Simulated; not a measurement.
# Pr4Cu3S8, PBE: a self-consistent calculation at fixed positions

Program: an electronic-structure code (development build), plane waves with its own PAW datasets. The cell is a crystal's, with a point defect. It was generated, and needn't be a real material.

## Input

Lengths are in Å, energies in eV and positions fractional. Keys for the starting density, mixing and convergence are left out.

```yaml
crystal:
  lattice:
    - [6.336702, -0.251863, 0.064329]
    - [-0.27751, 7.208285, 0.041413]
    - [-0.935735, 0.078756, 6.800066]
  atoms:
    - { symbol: Pr, position: [0.823004, 0.059952, 0.21896], spin: 2.0 }
    - { symbol: Pr, position: [0.167133, 0.557051, 0.302167], spin: 2.0 }
    - { symbol: Pr, position: [0.174215, 0.970798, 0.776596], spin: 2.0 }
    - { symbol: Pr, position: [0.784445, 0.419966, 0.671627], spin: 2.0 }
    - { symbol: Cu, position: [0.418991, 0.160761, 0.445262], spin: 1.0 }
    - { symbol: Cu, position: [0.565843, 0.652467, 0.037787], spin: 1.0 }
    - { symbol: Cu, position: [0.399267, 0.328616, 0.909415], spin: 1.0 }
    - { symbol: S, position: [0.395942, 0.586987, 0.712275] }
    - { symbol: S, position: [0.597472, 0.064054, 0.77668] }
    - { symbol: S, position: [0.597427, 0.430416, 0.276542] }
    - { symbol: S, position: [0.444599, 0.859897, 0.222872] }
    - { symbol: S, position: [0.081592, 0.20049, 0.502102] }
    - { symbol: S, position: [0.957028, 0.73513, 0.968305] }
    - { symbol: S, position: [0.930606, 0.779148, 0.459502] }
    - { symbol: S, position: [0.083298, 0.242294, 0.976492] }
kpoints:
  mp_grid: { grid: [3, 3, 3], shift: [0.5, 0.5, 0.5] }
magnetization:
  spin_polarized: true
scf:
  occupations: { method: fermi_dirac, width: 0.0723 }
hamiltonian:
  pseudopotentials: { kind: paw }
  xc: pbe
total_charge: 1
basis:
  ecutwfc: 420
```

## Result

- Free energy: -54859.5478 eV per cell, -3657.3032 eV per atom (its zero depends on the PAW datasets)
- Energy extrapolated to zero smearing: -54859.3642 eV per cell
- Valence electrons: 156
- k-points at the start of the run: 14
- Spin: collinear
- Total spin moment of the cell: about 6.1 μB

Electrons near each atom are the smooth valence density's integral over a sphere (radii in Å: Pr 1.40, Cu 1.40, S 1.32). The spheres may overlap, only waves up to 11 Å⁻¹ are summed, and the values aren't ionic charges. The spin moments are the program's own, from other spheres that don't overlap.

| Atom | Electrons | Spin moment, μB |
|---|---|---|
| Pr 1 | 10.45 | 1.70 |
| Pr 2 | 10.36 | 1.76 |
| Pr 3 | 10.57 | 1.50 |
| Pr 4 | 10.34 | 1.88 |
| Cu 5 | 18.42 | -0.06 |
| Cu 6 | 18.66 | -0.11 |
| Cu 7 | 18.71 | -0.09 |
| S 8 | 5.31 | -0.10 |
| S 9 | 5.27 | -0.08 |
| S 10 | 5.33 | -0.07 |
| S 11 | 5.36 | -0.10 |
| S 12 | 5.59 | -0.06 |
| S 13 | 5.35 | -0.10 |
| S 14 | 5.39 | -0.12 |
| S 15 | 5.54 | -0.06 |

Long-wave Fourier components of the smooth valence density, as its integral over the cell times exp(-iG·r), in electrons:

| h k l | d, Å | Re | Im |
|---|---|---|---|
| 0 1 0 | 7.191 | -6.86 | -17.0 |
| 0 0 1 | 6.809 | 10.6 | -0.71 |
| 1 0 0 | 6.273 | -28.1 | -11.3 |
| 0 1 1 | 4.976 | -4.25 | 12.9 |
| 1 0 -1 | 4.932 | -19.9 | 4.17 |
| 1 -1 0 | 4.915 | 24.2 | -13.9 |
| 0 1 -1 | 4.913 | -25.2 | 17.3 |
| 1 1 0 | 4.559 | -1.60 | 6.92 |
| 1 0 1 | 4.350 | -6.40 | 4.18 |
| 1 -1 -1 | 4.204 | 7.97 | 12.5 |
| 1 1 -1 | 3.942 | 4.37 | -11.8 |
| 1 -1 1 | 3.798 | 44.6 | 25.1 |
| 1 1 1 | 3.651 | 19.0 | -4.01 |
| 0 2 0 | 3.596 | -7.58 | -17.9 |

This state isn't known to be the ground state. An open f shell has many self-consistent states, and a run often ends in a higher one.
